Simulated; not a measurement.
# La2As4, a composed functional: a self-consistent calculation at fixed positions

Program: an electronic-structure code (development build), plane waves with its own PAW datasets. The cell is a known structure type with other elements put in, at an estimated volume. It was generated, and needn't be a real material.

## Input

Lengths are in Å, energies in eV and positions fractional. Keys for the starting density, mixing and convergence are left out.

```yaml
crystal:
  lattice:
    - [0.0, 4.055211, 4.055211]
    - [4.055211, 0.0, 4.055211]
    - [4.055211, 4.055211, 0.0]
  atoms:
    - { symbol: La, position: [0.0, 0.0, 0.0] }
    - { symbol: La, position: [0.25, 0.25, 0.25] }
    - { symbol: As, position: [0.625, 0.625, 0.625] }
    - { symbol: As, position: [0.125, 0.625, 0.625] }
    - { symbol: As, position: [0.625, 0.625, 0.125] }
    - { symbol: As, position: [0.625, 0.125, 0.625] }
kpoints:
  mp_grid: { grid: [2, 2, 2], shift: [0, 0, 0] }
magnetization:
  spin_polarized: false
scf:
  occupations: { method: gaussian, width: 0.0887 }
hamiltonian:
  pseudopotentials: { kind: paw }
  xc:
    exchange: pbe
    correlation: pbe
    exx: { coeff: 0.457, omega: 0.236 }
basis:
  ecutwfc: 420
```

## Result

The hybrid ran on the mesh above. Its free energy and density were then corrected to a 4×4×4 mesh, by adding the change that a PBE run showed between the two meshes.

- Free energy: -31953.3700 eV per cell, -5325.5617 eV per atom (its zero depends on the PAW datasets)
- Valence electrons: 82
- k-points at the start of the run: 3
- Spin: not polarised

Electrons near each atom are the smooth valence density's integral over a sphere (radii in Å: La 1.40, As 1.40). The spheres may overlap, only waves up to 11 Å⁻¹ are summed, and the values aren't ionic charges.

| Atom | Electrons |
|---|---|
| La 1 | 8.18 |
| La 2 | 8.18 |
| As 3 | 13.97 |
| As 4 | 13.97 |
| As 5 | 13.97 |
| As 6 | 13.97 |

Long-wave Fourier components of the smooth valence density, as its integral over the cell times exp(-iG·r), in electrons:

| h k l | d, Å | Re | Im |
|---|---|---|---|
| 0 0 1 | 4.683 | -10.8 | 10.8 |
| 0 1 0 | 4.683 | -10.8 | 10.8 |
| 1 0 0 | 4.683 | -10.8 | 10.8 |
| 1 1 1 | 4.683 | -10.8 | -10.8 |
| 1 2 1 | 2.868 | 7.05 | 0.00 |
| 2 1 1 | 2.868 | 7.05 | 0.00 |
| 0 1 -1 | 2.868 | 7.05 | 0.00 |
| 1 0 -1 | 2.868 | 7.05 | 0.00 |
| 1 1 2 | 2.868 | 7.05 | 0.00 |
| 1 -1 0 | 2.868 | 7.05 | 0.00 |
| 0 1 2 | 2.445 | 14.8 | 14.8 |
| 0 2 1 | 2.445 | 14.8 | 14.8 |
| 1 0 2 | 2.445 | 14.8 | 14.8 |
| 1 1 -1 | 2.445 | 14.8 | -14.8 |

This state isn't known to be the ground state.
